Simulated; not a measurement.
# Cd2Yb4Er8, r2SCAN: a self-consistent calculation at fixed positions

Program: an electronic-structure code (development build), plane waves with its own PAW datasets. The cell is a known structure type with other elements put in, at an estimated volume. It was generated, and needn't be a real material.

## Input

Lengths are in Å, energies in eV and positions fractional. Keys for the starting density, mixing and convergence are left out.

```yaml
crystal:
  lattice:
    - [0.0, 5.807552, 5.807552]
    - [5.807552, 0.0, 5.807552]
    - [5.807552, 5.807552, 0.0]
  atoms:
    - { symbol: Cd, position: [0.0, 0.0, 0.0] }
    - { symbol: Cd, position: [0.25, 0.25, 0.25] }
    - { symbol: Yb, position: [0.625, 0.625, 0.625] }
    - { symbol: Yb, position: [0.125, 0.625, 0.625] }
    - { symbol: Yb, position: [0.625, 0.625, 0.125] }
    - { symbol: Yb, position: [0.625, 0.125, 0.625] }
    - { symbol: Er, position: [0.378, 0.378, 0.378] }
    - { symbol: Er, position: [0.384, 0.872, 0.872] }
    - { symbol: Er, position: [0.378, 0.378, 0.866] }
    - { symbol: Er, position: [0.872, 0.384, 0.872] }
    - { symbol: Er, position: [0.866, 0.378, 0.378] }
    - { symbol: Er, position: [0.872, 0.872, 0.872] }
    - { symbol: Er, position: [0.378, 0.866, 0.378] }
    - { symbol: Er, position: [0.872, 0.872, 0.384] }
kpoints:
  mp_grid: { grid: [3, 3, 3], shift: [0.0, 0.0, 0.0] }
magnetization:
  spin_polarized: false
scf:
  occupations: { method: cold, width: 0.04 }
hamiltonian:
  pseudopotentials: { kind: paw }
  xc: r2scan
basis:
  ecutwfc: 500
```

## Result

- Free energy: -168516.3148 eV per cell, -12036.8796 eV per atom (its zero depends on the PAW datasets)
- Energy extrapolated to zero smearing: -168516.3058 eV per cell
- Valence electrons: 312
- k-points at the start of the run: 4
- Spin: not polarised

Electrons near each atom are the smooth valence density's integral over a sphere (radii in Å: Cd 1.40, Yb 1.40, Er 1.40). The spheres may overlap, only waves up to 11 Å⁻¹ are summed, and the values aren't ionic charges.

| Atom | Electrons |
|---|---|
| Cd 1 | 19.19 |
| Cd 2 | 19.19 |
| Yb 3 | 22.40 |
| Yb 4 | 22.40 |
| Yb 5 | 22.40 |
| Yb 6 | 22.40 |
| Er 7 | 20.15 |
| Er 8 | 20.15 |
| Er 9 | 20.15 |
| Er 10 | 20.15 |
| Er 11 | 20.15 |
| Er 12 | 20.15 |
| Er 13 | 20.15 |
| Er 14 | 20.15 |

Long-wave Fourier components of the smooth valence density, as its integral over the cell times exp(-iG·r), in electrons:

| h k l | d, Å | Re | Im |
|---|---|---|---|
| 0 0 1 | 6.706 | -15.9 | 15.9 |
| 0 1 0 | 6.706 | -15.9 | 15.9 |
| 1 0 0 | 6.706 | -15.9 | 15.9 |
| 1 1 1 | 6.706 | -15.9 | -15.9 |
| 0 1 -1 | 4.107 | 32.1 | 0.00 |
| 1 0 -1 | 4.107 | 32.1 | 0.00 |
| 1 1 2 | 4.107 | 32.1 | 0.00 |
| 1 2 1 | 4.107 | 32.1 | 0.00 |
| 1 -1 0 | 4.107 | 32.1 | 0.00 |
| 2 1 1 | 4.107 | 32.1 | 0.00 |
| 0 1 2 | 3.502 | 39.0 | 39.0 |
| 0 2 1 | 3.502 | 39.0 | 39.0 |
| 1 0 2 | 3.502 | 39.0 | 39.0 |
| 1 1 -1 | 3.502 | 39.0 | -39.0 |

This state isn't known to be the ground state.
